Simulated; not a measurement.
# Fe2Sb4, HSE06: a self-consistent calculation at fixed positions

Program: an electronic-structure code (development build), plane waves with its own PAW datasets. The cell matches entry 9012580 of the Crystallography Open Database, at 1.022 times its volume per atom.

## Input

Lengths are in Å, energies in eV and positions fractional. Keys for the starting density, mixing and convergence are left out.

```yaml
crystal:
  lattice:
    - [5.874404, 0.0, 0.0]
    - [0.0, 6.783643, 0.0]
    - [0.0, 0.0, 3.220105]
  atoms:
    - { symbol: Fe, position: [0.0, 0.0, 0.0] }
    - { symbol: Fe, position: [0.5, 0.5, 0.5] }
    - { symbol: Sb, position: [0.1885, 0.3561, 0.0] }
    - { symbol: Sb, position: [0.8115, 0.6439, 0.0] }
    - { symbol: Sb, position: [0.6885, 0.1439, 0.5] }
    - { symbol: Sb, position: [0.3115, 0.8561, 0.5] }
kpoints:
  mp_grid: { grid: [2, 2, 4], shift: [0, 0, 0] }
magnetization:
  spin_polarized: false
scf:
  occupations: { method: fermi_dirac }
hamiltonian:
  pseudopotentials: { kind: paw }
  xc: hse06
basis:
  ecutwfc: 420
```

## Result

The hybrid ran on the mesh above. Its free energy and density were then corrected to a 3×3×6 mesh, by adding the change that a PBE run showed between the two meshes.

- Free energy: -34911.0422 eV per cell, -5818.5070 eV per atom (its zero depends on the PAW datasets)
- Valence electrons: 92
- k-points at the start of the run: 12
- Spin: not polarised

Electrons near each atom are the smooth valence density's integral over a sphere (radii in Å: Fe 1.40, Sb 1.40). The spheres may overlap, only waves up to 11 Å⁻¹ are summed, and the values aren't ionic charges.

| Atom | Electrons |
|---|---|
| Fe 1 | 15.79 |
| Fe 2 | 15.79 |
| Sb 3 | 13.12 |
| Sb 4 | 13.12 |
| Sb 5 | 13.12 |
| Sb 6 | 13.12 |

Long-wave Fourier components of the smooth valence density, as its integral over the cell times exp(-iG·r), in electrons:

| h k l | d, Å | Re | Im |
|---|---|---|---|
| 1 1 0 | 4.441 | 16.6 | 0.00 |
| 1 -1 0 | 4.441 | 16.6 | 0.00 |
| 0 2 0 | 3.392 | 15.4 | 0.00 |
| 1 2 0 | 2.937 | 31.2 | 0.00 |
| 1 -2 0 | 2.937 | -31.2 | 0.00 |
| 2 0 0 | 2.937 | -2.29 | 0.00 |
| 0 1 1 | 2.909 | 1.21 | 0.00 |
| 0 1 -1 | 2.909 | 1.21 | 0.00 |
| 1 0 1 | 2.824 | 35.0 | 0.00 |
| 1 0 -1 | 2.824 | 35.0 | 0.00 |
| 2 1 0 | 2.695 | -17.7 | 0.00 |
| 2 -1 0 | 2.695 | 17.7 | 0.00 |
| 1 1 1 | 2.607 | -22.7 | 0.00 |
| 1 1 -1 | 2.607 | -22.7 | 0.00 |

This state isn't known to be the ground state.
